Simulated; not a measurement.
# Sr2N4H8, a composed functional: a self-consistent calculation at fixed positions

Program: an electronic-structure code (development build), plane waves with its own PAW datasets. The cell is disordered. It was generated, and needn't be a real material.

## Input

Lengths are in Å, energies in eV and positions fractional. Keys for the starting density, mixing and convergence are left out.

```yaml
crystal:
  lattice:
    - [5.201036, 0.655347, 0.063011]
    - [-1.214983, 5.287238, -0.515079]
    - [-0.96813, -0.056887, 5.73766]
  atoms:
    - { symbol: Sr, position: [0.41153, 0.236245, 0.242077] }
    - { symbol: Sr, position: [0.874509, 0.894484, 0.652127] }
    - { symbol: "N", position: [0.722682, 0.621034, 0.042468] }
    - { symbol: "N", position: [0.873527, 0.999727, 0.16366] }
    - { symbol: "N", position: [0.57866, 0.429274, 0.730876] }
    - { symbol: "N", position: [0.979127, 0.42382, 0.845222] }
    - { symbol: H, position: [0.582446, 0.890503, 0.984162] }
    - { symbol: H, position: [0.086835, 0.550513, 0.428952] }
    - { symbol: H, position: [0.089046, 0.319987, 0.538162] }
    - { symbol: H, position: [0.934786, 0.335267, 0.276084] }
    - { symbol: H, position: [0.424008, 0.751666, 0.311601] }
    - { symbol: H, position: [0.240217, 0.267289, 0.794343] }
    - { symbol: H, position: [0.72461, 0.238435, 0.927127] }
    - { symbol: H, position: [0.382253, 0.983669, 0.824862] }
kpoints:
  mp_grid: { grid: [4, 4, 3], shift: [0.0, 0.0, 0.0] }
magnetization:
  spin_polarized: false
scf:
  occupations: { method: cold, width: 0.0106 }
  lower_state_search: "off"
hamiltonian:
  pseudopotentials: { kind: paw }
  xc: { exchange: r2scan, correlation: pbe }
basis:
  ecutwfc: 500
```

## Result

- Free energy: -8759.3935 eV per cell, -625.6710 eV per atom (its zero depends on the PAW datasets)
- Energy extrapolated to zero smearing: -8759.3935 eV per cell
- Valence electrons: 48
- k-points at the start of the run: 26
- Spin: not polarised

Electrons near each atom are the smooth valence density's integral over a sphere (radii in Å: Sr 1.40, N 1.02, H 0.66). The spheres may overlap, only waves up to 11 Å⁻¹ are summed, and the values aren't ionic charges.

| Atom | Electrons |
|---|---|
| Sr 1 | 7.95 |
| Sr 2 | 7.94 |
| N 3 | 4.27 |
| N 4 | 4.41 |
| N 5 | 4.32 |
| N 6 | 4.33 |
| H 7 | 0.48 |
| H 8 | 0.49 |
| H 9 | 0.50 |
| H 10 | 0.48 |
| H 11 | 0.54 |
| H 12 | 0.49 |
| H 13 | 0.45 |
| H 14 | 0.58 |

Long-wave Fourier components of the smooth valence density, as its integral over the cell times exp(-iG·r), in electrons:

| h k l | d, Å | Re | Im |
|---|---|---|---|
| 0 0 1 | 5.730 | 4.91 | 1.89 |
| 0 1 0 | 5.403 | -0.25 | -4.91 |
| 1 0 0 | 5.147 | 1.78 | 10.1 |
| 1 0 -1 | 4.181 | 3.67 | -1.68 |
| 0 1 -1 | 4.104 | 0.98 | 3.70 |
| 1 -1 0 | 3.956 | 10.7 | -3.48 |
| 0 1 1 | 3.778 | -6.30 | -5.18 |
| 1 0 1 | 3.553 | -5.20 | 8.61 |
| 1 1 0 | 3.533 | -3.18 | 5.38 |
| 1 -1 -1 | 3.358 | -0.71 | -0.25 |
| 1 1 -1 | 3.257 | -5.41 | -6.97 |
| 1 -1 1 | 3.162 | -1.41 | -1.82 |
| 0 0 2 | 2.865 | -9.13 | -4.59 |
| 1 1 1 | 2.807 | -0.01 | -3.00 |

This state isn't known to be the ground state.
